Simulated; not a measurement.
# LaBAl2Ru2, r2SCAN: a self-consistent calculation at fixed positions

Program: an electronic-structure code (development build), plane waves with its own PAW datasets. The cell is strained, with displaced atoms. It was generated, and needn't be a real material.

## Input

Lengths are in Å, energies in eV and positions fractional. Keys for the starting density, mixing and convergence are left out.

```yaml
crystal:
  lattice:
    - [4.122787, -0.022656, -0.036707]
    - [-0.022656, 4.132458, -0.037836]
    - [-0.049356, -0.050873, 6.064145]
  atoms:
    - { symbol: La, position: [0.995376, 0.992621, 0.522115] }
    - { symbol: B, position: [0.021366, 0.075088, 0.964619] }
    - { symbol: Al, position: [0.531639, 0.492109, 0.236281] }
    - { symbol: Al, position: [0.469629, 0.47771, 0.724387] }
    - { symbol: Ru, position: [0.050834, 0.513151, 0.98458] }
    - { symbol: Ru, position: [0.546146, 0.999722, 0.970195] }
kpoints:
  mp_grid: { grid: [5, 4, 3], shift: [0.5, 0.0, 0.5] }
magnetization:
  spin_polarized: false
scf:
  occupations: { method: gaussian, width: 0.1489 }
  lower_state_search: "off"
hamiltonian:
  pseudopotentials: { kind: paw }
  xc: r2scan
basis:
  ecutwfc: 500
```

## Result

- Free energy: -19286.0644 eV per cell, -3214.3441 eV per atom (its zero depends on the PAW datasets)
- Energy extrapolated to zero smearing: -19286.0462 eV per cell
- Valence electrons: 52
- k-points at the start of the run: 31
- Spin: not polarised

Electrons near each atom are the smooth valence density's integral over a sphere (radii in Å: La 1.40, B 1.15, Al 1.40, Ru 1.40). The spheres may overlap, only waves up to 11 Å⁻¹ are summed, and the values aren't ionic charges.

| Atom | Electrons |
|---|---|
| La 1 | 8.22 |
| B 2 | 3.50 |
| Al 3 | 2.24 |
| Al 4 | 2.43 |
| Ru 5 | 15.66 |
| Ru 6 | 15.51 |

Long-wave Fourier components of the smooth valence density, as its integral over the cell times exp(-iG·r), in electrons:

| h k l | d, Å | Re | Im |
|---|---|---|---|
| 0 0 1 | 6.063 | 21.9 | 5.70 |
| 0 1 0 | 4.132 | 5.40 | 0.13 |
| 1 0 0 | 4.122 | 5.48 | -0.43 |
| 0 1 -1 | 3.443 | -3.61 | -2.10 |
| 1 0 -1 | 3.436 | -3.27 | -0.77 |
| 0 1 1 | 3.386 | -3.28 | 1.91 |
| 1 0 1 | 3.382 | -2.99 | -0.57 |
| 0 0 2 | 3.031 | 22.6 | 4.65 |
| 1 -1 0 | 2.935 | -12.4 | 5.38 |
| 1 1 0 | 2.902 | -12.0 | 6.00 |
| 1 1 -1 | 2.643 | -17.1 | 6.50 |
| 1 -1 1 | 2.642 | -19.1 | 3.22 |
| 1 -1 -1 | 2.641 | -17.4 | 6.57 |
| 1 1 1 | 2.593 | -18.3 | 3.08 |

This state isn't known to be the ground state.
